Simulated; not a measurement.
# FeNi2S4, r2SCAN +U: a self-consistent calculation at fixed positions

Program: an electronic-structure code (development build), plane waves with its own PAW datasets. The cell is a known structure type with other elements put in, at an estimated volume. It was generated, and needn't be a real material.

## Input

Lengths are in Å, energies in eV and positions fractional. Keys for the starting density, mixing and convergence are left out.

```yaml
crystal:
  lattice:
    - [0.0, 5.13897062, 0.0]
    - [5.13897062, 0.0, 0.0]
    - [2.56948531, 2.56948531, -5.08947598]
  atoms:
    - { symbol: Fe, position: [0.0, 0.0, 0.0], spin: 4.0 }
    - { symbol: Ni, position: [0.75, 0.25, 0.5], spin: 2.0 }
    - { symbol: S, position: [0.38, 0.39, 0.74] }
    - { symbol: S, position: [0.61, 0.12, 0.26] }
    - { symbol: S, position: [0.88, 0.87, 0.74] }
    - { symbol: S, position: [0.13, 0.62, 0.26] }
    - { symbol: Ni, position: [0.5, 0.5, 0.0], spin: 2.0 }
kpoints:
  mp_grid: { grid: [4, 4, 4], shift: [0.0, 0.0, 0.5] }
magnetization:
  spin_polarized: true
scf:
  occupations: { method: fermi_dirac }
hamiltonian:
  pseudopotentials: { kind: paw }
  xc: r2scan
  hubbard:
    projectors: all-electron-ortho-atomic
    sites:
      - { species: Fe, l: d, u_eff: 1.63 }
      - { species: Ni, l: d, u_eff: 4.89 }
basis:
  ecutwfc: 500
```

## Result

- Free energy: -19797.9272 eV per cell, -2828.2753 eV per atom (its zero depends on the PAW datasets)
- Energy extrapolated to zero smearing: -19797.8941 eV per cell
- Valence electrons: 76
- k-points at the start of the run: 32 (the crystal's symmetry wasn't imposed)
- Spin: collinear
- Total spin moment of the cell: about 0.1 μB

Electrons near each atom are the smooth valence density's integral over a sphere (radii in Å: Fe 1.40, Ni 1.38, S 1.32). The spheres may overlap, only waves up to 11 Å⁻¹ are summed, and the values aren't ionic charges. The spin moments are the program's own, from other spheres that don't overlap.

| Atom | Electrons | Spin moment, μB |
|---|---|---|
| Fe 1 | 15.48 | 3.56 |
| Ni 2 | 17.69 | -1.59 |
| S 3 | 5.48 | -0.05 |
| S 4 | 5.49 | -0.03 |
| S 5 | 5.47 | -0.10 |
| S 6 | 5.48 | -0.05 |
| Ni 7 | 17.70 | -1.58 |

Long-wave Fourier components of the smooth valence density, as its integral over the cell times exp(-iG·r), in electrons:

| h k l | d, Å | Re | Im |
|---|---|---|---|
| 0 0 1 | 5.090 | 12.7 | -0.03 |
| 0 1 0 | 4.588 | -2.54 | -15.2 |
| 0 1 1 | 4.588 | -2.55 | 15.1 |
| 1 0 0 | 4.588 | -2.53 | 15.2 |
| 1 0 1 | 4.588 | -2.52 | -15.2 |
| 1 1 1 | 3.634 | 12.2 | -0.01 |
| 1 -1 0 | 3.634 | 12.2 | 0.00 |
| 1 1 0 | 2.957 | 37.9 | 10.2 |
| 1 1 2 | 2.957 | 37.9 | -10.2 |
| 1 -1 1 | 2.957 | 37.9 | 10.2 |
| 1 -1 -1 | 2.957 | 37.8 | -10.4 |
| 0 1 2 | 2.832 | -1.94 | -13.2 |
| 0 1 -1 | 2.832 | -2.01 | 13.2 |
| 1 0 2 | 2.832 | -2.01 | 13.2 |

This state isn't known to be the ground state.
